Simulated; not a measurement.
# S2LiFe, HSE06: a self-consistent calculation at fixed positions

Program: an electronic-structure code (development build), plane waves with its own PAW datasets. The cell is a known structure type with other elements put in, at an estimated volume. It was generated, and needn't be a real material.

## Input

Lengths are in Å, energies in eV and positions fractional. Keys for the starting density, mixing and convergence are left out.

```yaml
crystal:
  lattice:
    - [3.3831709, 0.0, 0.0]
    - [-1.69158545, 2.92991677, 0.0]
    - [0.0, 0.0, 6.14331383]
  atoms:
    - { symbol: S, position: [0.3333, 0.6667, 0.235] }
    - { symbol: S, position: [0.6667, 0.3333, 0.765] }
    - { symbol: Li, position: [0.0, 0.0, 0.5] }
    - { symbol: Fe, position: [0.0, 0.0, 0.0], spin: 4.0 }
kpoints:
  mp_grid: { grid: [6, 6, 3], shift: [0, 0, 0] }
magnetization:
  spin_polarized: true
scf:
  occupations: { method: fermi_dirac, width: 0.0183 }
hamiltonian:
  pseudopotentials: { kind: paw }
  xc: hse06
basis:
  ecutwfc: 420
```

## Result

- Free energy: -6492.3348 eV per cell, -1623.0837 eV per atom (its zero depends on the PAW datasets)
- Energy extrapolated to zero smearing: -6492.3348 eV per cell
- Valence electrons: 31
- k-points at the start of the run: 34
- Spin: collinear
- Total spin moment of the cell: about 5.0 μB

Electrons near each atom are the smooth valence density's integral over a sphere (radii in Å: S 1.32, Li 1.40, Fe 1.40). The spheres may overlap, only waves up to 11 Å⁻¹ are summed, and the values aren't ionic charges. The spin moments are the program's own, from other spheres that don't overlap.

| Atom | Electrons | Spin moment, μB |
|---|---|---|
| S 1 | 5.49 | 0.32 |
| S 2 | 5.49 | 0.32 |
| Li 3 | 2.85 | 0.03 |
| Fe 4 | 15.29 | 3.96 |

Long-wave Fourier components of the smooth valence density, as its integral over the cell times exp(-iG·r), in electrons:

| h k l | d, Å | Re | Im |
|---|---|---|---|
| 0 0 1 | 6.143 | 12.8 | 0.00 |
| 0 0 2 | 3.072 | 7.71 | 0.00 |
| 0 1 0 | 2.930 | 10.3 | 0.00 |
| 1 0 0 | 2.930 | 10.3 | 0.00 |
| 1 -1 0 | 2.930 | 10.3 | 0.00 |
| 0 1 1 | 2.644 | 12.0 | 0.00 |
| 0 1 -1 | 2.644 | 4.87 | 0.00 |
| 1 0 1 | 2.644 | 4.87 | 0.00 |
| 1 0 -1 | 2.644 | 12.0 | 0.00 |
| 1 -1 1 | 2.644 | 12.0 | 0.00 |
| 1 -1 -1 | 2.644 | 4.87 | 0.00 |
| 0 1 2 | 2.120 | 11.7 | 0.00 |
| 0 1 -2 | 2.120 | 10.9 | 0.00 |
| 1 0 2 | 2.120 | 10.9 | 0.00 |

This state isn't known to be the ground state. A hybrid can settle in a wrong state on a partly filled d or f shell, so these values are doubtful.
